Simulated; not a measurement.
# YSe, PBE: a self-consistent calculation at fixed positions

Program: an electronic-structure code (development build), plane waves with its own PAW datasets. The cell is a crystal's, with a point defect. It was generated, and needn't be a real material.

## Input

Lengths are in Å, energies in eV and positions fractional. Keys for the starting density, mixing and convergence are left out.

```yaml
crystal:
  lattice:
    - [0.016331, 2.76686, 2.770531]
    - [2.815699, -0.012405, 2.799266]
    - [2.779527, 2.759424, 0.023768]
  atoms:
    - { symbol: "Y", position: [0.024311, 0.031192, 0.002969] }
    - { symbol: Se, position: [0.506895, 0.536616, 0.44099] }
kpoints:
  mp_grid: { grid: [6, 6, 6], shift: [0.5, 0.5, 0.5] }
magnetization:
  spin_polarized: false
scf:
  occupations: { method: fermi_dirac }
  lower_state_search: "off"
hamiltonian:
  pseudopotentials: { kind: paw }
  xc: pbe
basis:
  ecutwfc: 420
```

## Result

- Free energy: -9320.8057 eV per cell, -4660.4029 eV per atom (its zero depends on the PAW datasets)
- Energy extrapolated to zero smearing: -9320.7913 eV per cell
- Valence electrons: 27
- k-points at the start of the run: 108
- Spin: not polarised

Electrons near each atom are the smooth valence density's integral over a sphere (radii in Å: Y 1.40, Se 1.40). The spheres may overlap, only waves up to 11 Å⁻¹ are summed, and the values aren't ionic charges.

| Atom | Electrons |
|---|---|
| Y 1 | 9.12 |
| Se 2 | 15.37 |

Long-wave Fourier components of the smooth valence density, as its integral over the cell times exp(-iG·r), in electrons:

| h k l | d, Å | Re | Im |
|---|---|---|---|
| 0 1 0 | 3.236 | -5.54 | 1.50 |
| 1 1 1 | 3.217 | -6.04 | -3.19 |
| 1 0 0 | 3.192 | -5.77 | -0.38 |
| 0 0 1 | 3.181 | -4.93 | -4.24 |
| 0 1 1 | 2.789 | 15.0 | 0.42 |
| 1 1 0 | 2.773 | 14.4 | -4.43 |
| 1 0 1 | 2.769 | 14.5 | 2.50 |
| 1 2 1 | 1.985 | 10.0 | -2.50 |
| 1 -1 0 | 1.972 | 10.3 | 1.55 |
| 0 1 -1 | 1.961 | 8.95 | -4.80 |
| 1 1 2 | 1.958 | 9.30 | 2.45 |
| 2 1 1 | 1.958 | 9.95 | -0.91 |
| 1 0 -1 | 1.948 | 9.59 | -3.42 |
| 0 2 1 | 1.692 | -4.68 | -0.15 |

This state isn't known to be the ground state.
